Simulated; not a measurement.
# BaPtB3, r2SCAN: a self-consistent calculation at fixed positions

Program: an electronic-structure code (development build), plane waves with its own PAW datasets. The cell is a known structure type with other elements put in, then strained and with its atoms displaced. It was generated, and needn't be a real material.

## Input

Lengths are in Å, energies in eV and positions fractional. Keys for the starting density, mixing and convergence are left out.

```yaml
crystal:
  lattice:
    - [-0.086047, 4.106554, 0.064263]
    - [4.065943, -0.086047, -0.053757]
    - [2.050224, 1.938197, -4.594905]
  atoms:
    - { symbol: Ba, position: [0.015864, 0.03001, 0.986917] }
    - { symbol: Pt, position: [0.62623, 0.552389, 0.762198] }
    - { symbol: B, position: [0.375857, 0.384555, 0.192491] }
    - { symbol: B, position: [0.789473, 0.269292, 0.465278] }
    - { symbol: B, position: [0.314206, 0.723211, 0.464261] }
kpoints:
  mp_grid: { grid: [5, 5, 4], shift: [0.5, 0.0, 0.5] }
magnetization:
  spin_polarized: false
scf:
  occupations: { method: gaussian, width: 0.0977 }
  lower_state_search: "off"
hamiltonian:
  pseudopotentials: { kind: paw }
  xc: r2scan
basis:
  ecutwfc: 500
```

## Result

- Free energy: -18966.7443 eV per cell, -3793.3489 eV per atom (its zero depends on the PAW datasets)
- Energy extrapolated to zero smearing: -18966.7362 eV per cell
- Valence electrons: 37
- k-points at the start of the run: 50
- Spin: not polarised

Electrons near each atom are the smooth valence density's integral over a sphere (radii in Å: Ba 1.40, Pt 1.40, B 1.15). The spheres may overlap, only waves up to 11 Å⁻¹ are summed, and the values aren't ionic charges.

| Atom | Electrons |
|---|---|
| Ba 1 | 7.60 |
| Pt 2 | 17.33 |
| B 3 | 2.64 |
| B 4 | 2.33 |
| B 5 | 2.30 |

Long-wave Fourier components of the smooth valence density, as its integral over the cell times exp(-iG·r), in electrons:

| h k l | d, Å | Re | Im |
|---|---|---|---|
| 0 0 1 | 4.597 | 3.92 | 11.9 |
| 1 0 0 | 3.790 | -5.76 | 7.57 |
| 0 1 1 | 3.751 | -1.33 | -11.4 |
| 1 0 1 | 3.705 | -6.36 | -7.67 |
| 0 1 0 | 3.681 | -9.17 | 2.04 |
| 1 -1 0 | 2.948 | 11.8 | -3.58 |
| 1 1 1 | 2.829 | 11.3 | 3.68 |
| 1 -1 -1 | 2.529 | 0.67 | -8.40 |
| 1 0 -1 | 2.492 | 8.41 | 5.45 |
| 0 1 2 | 2.477 | 9.85 | -3.33 |
| 1 -1 1 | 2.438 | 8.45 | 6.78 |
| 1 0 2 | 2.420 | 6.95 | -5.96 |
| 0 1 -1 | 2.417 | 4.51 | 6.92 |
| 1 1 0 | 2.413 | 7.25 | -7.84 |

This state isn't known to be the ground state.
